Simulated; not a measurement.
# Se2La2, a composed functional: a self-consistent calculation at fixed positions

Program: an electronic-structure code (development build), plane waves with its own PAW datasets. The cell is strained, with displaced atoms. It was generated, and needn't be a real material.

## Input

Lengths are in Å, energies in eV and positions fractional. Keys for the starting density, mixing and convergence are left out.

```yaml
crystal:
  lattice:
    - [-3.018125, 0.009368, 2.963082]
    - [3.091509, 0.032552, 3.036466]
    - [0.023184, 6.170499, 0.041921]
  atoms:
    - { symbol: Se, position: [0.980157, 0.979578, 0.491668] }
    - { symbol: Se, position: [0.494835, 0.50629, 0.998103] }
    - { symbol: La, position: [0.002365, 0.000906, 0.001238] }
    - { symbol: La, position: [0.499156, 0.493367, 0.500393] }
kpoints:
  mp_grid: { grid: [4, 4, 3], shift: [0.5, 0.5, 0.0] }
magnetization:
  spin_polarized: false
scf:
  occupations: { method: gaussian, width: 0.089 }
  lower_state_search: "off"
hamiltonian:
  pseudopotentials: { kind: paw }
  xc:
    exchange: { pbe: { weight: 1.0, kappa: 0.694, mu: 0.124 } }
    correlation: lda
basis:
  ecutwfc: 420
```

## Result

- Free energy: -23348.8708 eV per cell, -5837.2177 eV per atom (its zero depends on the PAW datasets)
- Energy extrapolated to zero smearing: -23348.8630 eV per cell
- Valence electrons: 54
- k-points at the start of the run: 24
- Spin: not polarised

Electrons near each atom are the smooth valence density's integral over a sphere (radii in Å: Se 1.40, La 1.40). The spheres may overlap, only waves up to 11 Å⁻¹ are summed, and the values aren't ionic charges.

| Atom | Electrons |
|---|---|
| Se 1 | 15.21 |
| Se 2 | 15.20 |
| La 3 | 8.24 |
| La 4 | 8.25 |

Long-wave Fourier components of the smooth valence density, as its integral over the cell times exp(-iG·r), in electrons:

| h k l | d, Å | Re | Im |
|---|---|---|---|
| 0 0 1 | 6.170 | 0.02 | -0.63 |
| 0 1 0 | 4.332 | -0.09 | 1.91 |
| 1 0 0 | 4.229 | -0.10 | 1.08 |
| 0 1 1 | 3.571 | -13.6 | -1.72 |
| 0 1 -1 | 3.521 | -13.8 | -0.06 |
| 1 0 1 | 3.496 | -13.7 | -2.76 |
| 1 0 -1 | 3.481 | -13.8 | -1.11 |
| 0 0 2 | 3.085 | 30.7 | 1.34 |
| 1 -1 0 | 3.054 | 30.4 | 0.57 |
| 1 1 0 | 2.999 | 29.5 | 2.77 |
| 1 -1 -1 | 2.745 | 0.00 | 1.31 |
| 1 -1 1 | 2.729 | -0.03 | 0.43 |
| 1 1 1 | 2.712 | 0.47 | -3.26 |
| 1 1 -1 | 2.683 | 0.20 | -2.40 |

This state isn't known to be the ground state.
